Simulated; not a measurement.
# CuI, a composed functional: a self-consistent calculation at fixed positions

Program: an electronic-structure code (development build), plane waves with its own PAW datasets. The cell matches entry 9008844 of the Crystallography Open Database, at 0.969 times its volume per atom.

## Input

Lengths are in Å, energies in eV and positions fractional. Keys for the starting density, mixing and convergence are left out.

```yaml
crystal:
  lattice:
    - [0.0, 2.98984551, 2.98984551]
    - [2.98984551, 0.0, 2.98984551]
    - [2.98984551, 2.98984551, 0.0]
  atoms:
    - { symbol: Cu, position: [0.0, 0.0, 0.0], spin: 1.0 }
    - { symbol: I, position: [0.25, 0.25, 0.25] }
kpoints:
  mp_grid: { grid: [3, 3, 3], shift: [0, 0, 0] }
magnetization:
  spin_polarized: true
scf:
  occupations: { method: fermi_dirac, width: 0.0163 }
hamiltonian:
  pseudopotentials: { kind: paw }
  xc: { preset: r2scan0, exx: 0.367 }
basis:
  ecutwfc: 500
```

## Result

The hybrid ran on the mesh above. Its free energy and density were then corrected to a 5×5×5 mesh, by adding the change that an r2SCAN run showed between the two meshes.

- Free energy: -14157.2783 eV per cell, -7078.6391 eV per atom (its zero depends on the PAW datasets)
- Valence electrons: 36
- k-points at the start of the run: 4
- Spin: collinear, with every site's spin moment under 0.01 μB

Electrons near each atom are the smooth valence density's integral over a sphere (radii in Å: Cu 1.40, I 1.40). The spheres may overlap, only waves up to 11 Å⁻¹ are summed, and the values aren't ionic charges.

| Atom | Electrons |
|---|---|
| Cu 1 | 18.59 |
| I 2 | 15.25 |

Long-wave Fourier components of the smooth valence density, as its integral over the cell times exp(-iG·r), in electrons:

| h k l | d, Å | Re | Im |
|---|---|---|---|
| 1 1 1 | 3.452 | 15.5 | 11.3 |
| 0 0 1 | 3.452 | 15.5 | -11.3 |
| 0 1 0 | 3.452 | 15.5 | -11.3 |
| 1 0 0 | 3.452 | 15.5 | -11.3 |
| 0 1 1 | 2.990 | 4.57 | 0.00 |
| 1 0 1 | 2.990 | 4.57 | 0.00 |
| 1 1 0 | 2.990 | 4.57 | 0.00 |
| 1 2 1 | 2.114 | 19.0 | 0.00 |
| 2 1 1 | 2.114 | 19.0 | 0.00 |
| 1 1 2 | 2.114 | 19.0 | 0.00 |
| 1 -1 0 | 2.114 | 19.0 | 0.00 |
| 0 1 -1 | 2.114 | 19.0 | 0.00 |
| 1 0 -1 | 2.114 | 19.0 | 0.00 |
| 0 1 2 | 1.803 | 10.6 | 5.58 |

This state isn't known to be the ground state.
